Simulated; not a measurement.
# Fe4Cl4O4, r2SCAN: a self-consistent calculation at fixed positions

Program: an electronic-structure code (development build), plane waves with its own PAW datasets. The cell matches entry 2106381 of the Crystallography Open Database, at 0.973 times its volume per atom.

## Input

Lengths are in Å, energies in eV and positions fractional. Keys for the starting density, mixing and convergence are left out.

```yaml
crystal:
  lattice:
    - [3.74587142, 7.84551958, 0.0]
    - [0.0, 7.84551958, 3.27218715]
    - [3.74587142, 0.0, 3.27218715]
  symmetry: { detect: false, time_reversal: true }
  atoms:
    - { symbol: Fe, position: [0.30784, 0.80784, 0.94216], spin: 4.0 }
    - { symbol: Fe, position: [0.80784, 0.30784, 0.44216], spin: 4.0 }
    - { symbol: Fe, position: [0.19216, 0.69216, 0.55784], spin: 4.0 }
    - { symbol: Fe, position: [0.69216, 0.19216, 0.05784], spin: 4.0 }
    - { symbol: Cl, position: [0.165015, 0.165015, 0.084985] }
    - { symbol: Cl, position: [0.665015, 0.665015, 0.584985] }
    - { symbol: Cl, position: [0.334985, 0.334985, 0.415015] }
    - { symbol: Cl, position: [0.834985, 0.834985, 0.915015] }
    - { symbol: O, position: [0.47584, 0.47584, 0.77416] }
    - { symbol: O, position: [0.97584, 0.97584, 0.27416] }
    - { symbol: O, position: [0.02416, 0.02416, 0.72584] }
    - { symbol: O, position: [0.52416, 0.52416, 0.22584] }
kpoints:
  mp_grid: { grid: [4, 4, 4], shift: [0.0, 0.0, 0.0] }
magnetization:
  spin_polarized: true
scf:
  occupations: { method: gaussian, width: 0.047 }
  lower_state_search: standard
hamiltonian:
  pseudopotentials: { kind: paw }
  xc: r2scan
basis:
  ecutwfc: 500
```

## Result

- Free energy: -24558.6077 eV per cell, -2046.5506 eV per atom (its zero depends on the PAW datasets)
- Energy extrapolated to zero smearing: -24558.6077 eV per cell
- Valence electrons: 116
- k-points at the start of the run: 36
- Spin: collinear
- Total spin moment of the cell: about 0.0 μB

Electrons near each atom are the smooth valence density's integral over a sphere (radii in Å: Fe 1.40, Cl 1.28, O 0.95). The spheres may overlap, only waves up to 11 Å⁻¹ are summed, and the values aren't ionic charges. The spin moments are the program's own, from other spheres that don't overlap.

| Atom | Electrons | Spin moment, μB |
|---|---|---|
| Fe 1 | 15.72 | 3.74 |
| Fe 2 | 15.72 | -3.74 |
| Fe 3 | 15.72 | 3.74 |
| Fe 4 | 15.72 | -3.74 |
| Cl 5 | 6.27 | 0.00 |
| Cl 6 | 6.27 | 0.00 |
| Cl 7 | 6.27 | 0.00 |
| Cl 8 | 6.27 | 0.00 |
| O 9 | 5.77 | 0.00 |
| O 10 | 5.77 | 0.00 |
| O 11 | 5.77 | 0.00 |
| O 12 | 5.77 | 0.00 |

Long-wave Fourier components of the smooth valence density, as its integral over the cell times exp(-iG·r), in electrons:

| h k l | d, Å | Re | Im |
|---|---|---|---|
| 1 1 0 | 7.846 | 54.3 | 0.00 |
| 2 2 0 | 3.923 | 12.5 | 0.00 |
| 2 1 1 | 3.380 | -39.9 | 0.00 |
| 0 1 -1 | 3.380 | 39.9 | 0.00 |
| 1 0 -1 | 3.020 | -22.6 | 0.00 |
| 1 2 1 | 3.020 | 22.6 | 0.00 |
| 3 2 1 | 2.709 | -22.4 | 0.00 |
| 1 2 -1 | 2.709 | 22.4 | 0.00 |
| 3 3 0 | 2.615 | -2.43 | 0.00 |
| 2 1 -1 | 2.513 | -57.5 | 0.00 |
| 2 3 1 | 2.513 | 57.5 | 0.00 |
| 1 1 2 | 2.464 | 14.2 | 0.00 |
| 1 -1 0 | 2.464 | -14.2 | 0.00 |
| 2 0 0 | 2.351 | -18.7 | 0.00 |

This state isn't known to be the ground state.
